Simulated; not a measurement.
# Hg2P2Na4, HSE06: a self-consistent calculation at fixed positions

Program: an electronic-structure code (development build), plane waves with its own PAW datasets. The cell is a known structure type with other elements put in, at an estimated volume. It was generated, and needn't be a real material.

## Input

Lengths are in Å, energies in eV and positions fractional. Keys for the starting density, mixing and convergence are left out.

```yaml
crystal:
  lattice:
    - [4.577172, 3.684966, 0.0]
    - [4.577172, -3.684966, 0.0]
    - [0.0, 0.0, -5.596081]
  atoms:
    - { symbol: Hg, position: [0.5, 0.5, 0.0] }
    - { symbol: Hg, position: [0.5, 0.5, 0.5] }
    - { symbol: P, position: [0.2405, 0.7595, 0.75] }
    - { symbol: P, position: [0.7595, 0.2405, 0.25] }
    - { symbol: Na, position: [0.6861, 0.9685, 0.75] }
    - { symbol: Na, position: [0.3139, 0.0315, 0.25] }
    - { symbol: Na, position: [0.9685, 0.6861, 0.25] }
    - { symbol: Na, position: [0.0315, 0.3139, 0.75] }
kpoints:
  mp_grid: { grid: [2, 2, 2], shift: [0, 0, 0] }
magnetization:
  spin_polarized: false
scf:
  occupations: { method: fermi_dirac, width: 0.0325 }
hamiltonian:
  pseudopotentials: { kind: paw }
  xc: hse06
basis:
  ecutwfc: 420
```

## Result

The hybrid ran on the mesh above. Its free energy and density were then corrected to a 3×3×3 mesh, by adding the change that a PBE run showed between the two meshes.

- Free energy: -35092.9113 eV per cell, -4386.6139 eV per atom (its zero depends on the PAW datasets)
- Valence electrons: 86
- k-points at the start of the run: 6
- Spin: not polarised

Electrons near each atom are the smooth valence density's integral over a sphere (radii in Å: Hg 1.40, P 1.39, Na 1.40). The spheres may overlap, only waves up to 11 Å⁻¹ are summed, and the values aren't ionic charges.

| Atom | Electrons |
|---|---|
| Hg 1 | 18.88 |
| Hg 2 | 18.88 |
| P 3 | 4.59 |
| P 4 | 4.59 |
| Na 5 | 8.24 |
| Na 6 | 8.24 |
| Na 7 | 8.24 |
| Na 8 | 8.24 |

Long-wave Fourier components of the smooth valence density, as its integral over the cell times exp(-iG·r), in electrons:

| h k l | d, Å | Re | Im |
|---|---|---|---|
| 0 1 0 | 5.741 | -24.8 | 0.00 |
| 1 0 0 | 5.741 | -24.8 | 0.00 |
| 1 1 0 | 4.577 | 21.6 | 0.00 |
| 0 1 1 | 4.007 | 4.83 | 0.00 |
| 0 1 -1 | 4.007 | -4.83 | 0.00 |
| 1 0 1 | 4.007 | -4.83 | 0.00 |
| 1 0 -1 | 4.007 | 4.83 | 0.00 |
| 1 -1 0 | 3.685 | 17.8 | 0.00 |
| 1 -1 1 | 3.078 | -25.6 | 0.00 |
| 1 -1 -1 | 3.078 | 25.6 | 0.00 |
| 0 2 0 | 2.870 | 23.8 | 0.00 |
| 2 0 0 | 2.870 | 23.8 | 0.00 |
| 1 2 0 | 2.819 | -39.7 | 0.00 |
| 2 1 0 | 2.819 | -39.7 | 0.00 |

This state isn't known to be the ground state.
